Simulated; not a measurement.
# Si2S2La2, a composed functional: a self-consistent calculation at fixed positions

Program: an electronic-structure code (development build), plane waves with its own PAW datasets. The cell is a known structure type with other elements put in, at an estimated volume. It was generated, and needn't be a real material.

## Input

Lengths are in Å, energies in eV and positions fractional. Keys for the starting density, mixing and convergence are left out.

```yaml
crystal:
  lattice:
    - [3.780862, 0.0, 0.0]
    - [0.0, 3.780862, 0.0]
    - [0.0, 0.0, 8.721857]
  atoms:
    - { symbol: Si, position: [0.0, 0.0, 0.0] }
    - { symbol: Si, position: [0.5, 0.5, 0.0] }
    - { symbol: S, position: [0.5, 0.0, 0.6219] }
    - { symbol: S, position: [0.0, 0.5, 0.3781] }
    - { symbol: La, position: [0.5, 0.0, 0.2574] }
    - { symbol: La, position: [0.0, 0.5, 0.7426] }
kpoints:
  mp_grid: { grid: [5, 5, 2], shift: [0.0, 0.0, 0.5] }
magnetization:
  spin_polarized: false
scf:
  occupations: { method: fermi_dirac }
  lower_state_search: "off"
hamiltonian:
  pseudopotentials: { kind: paw }
  xc: { exchange: { rpw86: 0.85, b88: 0.15 }, correlation: lda }
basis:
  ecutwfc: 420
```

## Result

- Free energy: -15922.6025 eV per cell, -2653.7671 eV per atom (its zero depends on the PAW datasets)
- Energy extrapolated to zero smearing: -15922.5061 eV per cell
- Valence electrons: 42
- k-points at the start of the run: 6
- Spin: not polarised

Electrons near each atom are the smooth valence density's integral over a sphere (radii in Å: Si 1.40, S 1.32, La 1.40). The spheres may overlap, only waves up to 11 Å⁻¹ are summed, and the values aren't ionic charges.

| Atom | Electrons |
|---|---|
| Si 1 | 3.46 |
| Si 2 | 3.46 |
| S 3 | 5.48 |
| S 4 | 5.48 |
| La 5 | 8.38 |
| La 6 | 8.38 |

Long-wave Fourier components of the smooth valence density, as its integral over the cell times exp(-iG·r), in electrons:

| h k l | d, Å | Re | Im |
|---|---|---|---|
| 0 0 1 | 8.722 | -1.91 | 0.00 |
| 0 0 2 | 4.361 | -8.23 | 0.00 |
| 0 1 1 | 3.469 | 0.00 | -5.37 |
| 0 1 -1 | 3.469 | 0.00 | 5.37 |
| 1 0 1 | 3.469 | 0.00 | 5.37 |
| 1 0 -1 | 3.469 | 0.00 | -5.37 |
| 0 0 3 | 2.907 | 6.51 | 0.00 |
| 0 1 2 | 2.857 | 0.00 | -4.40 |
| 0 1 -2 | 2.857 | 0.00 | 4.40 |
| 1 0 2 | 2.857 | 0.00 | 4.40 |
| 1 0 -2 | 2.857 | 0.00 | -4.40 |
| 1 1 0 | 2.674 | -9.32 | 0.00 |
| 1 -1 0 | 2.674 | -9.32 | 0.00 |
| 1 1 1 | 2.556 | 4.40 | 0.00 |

This state isn't known to be the ground state.
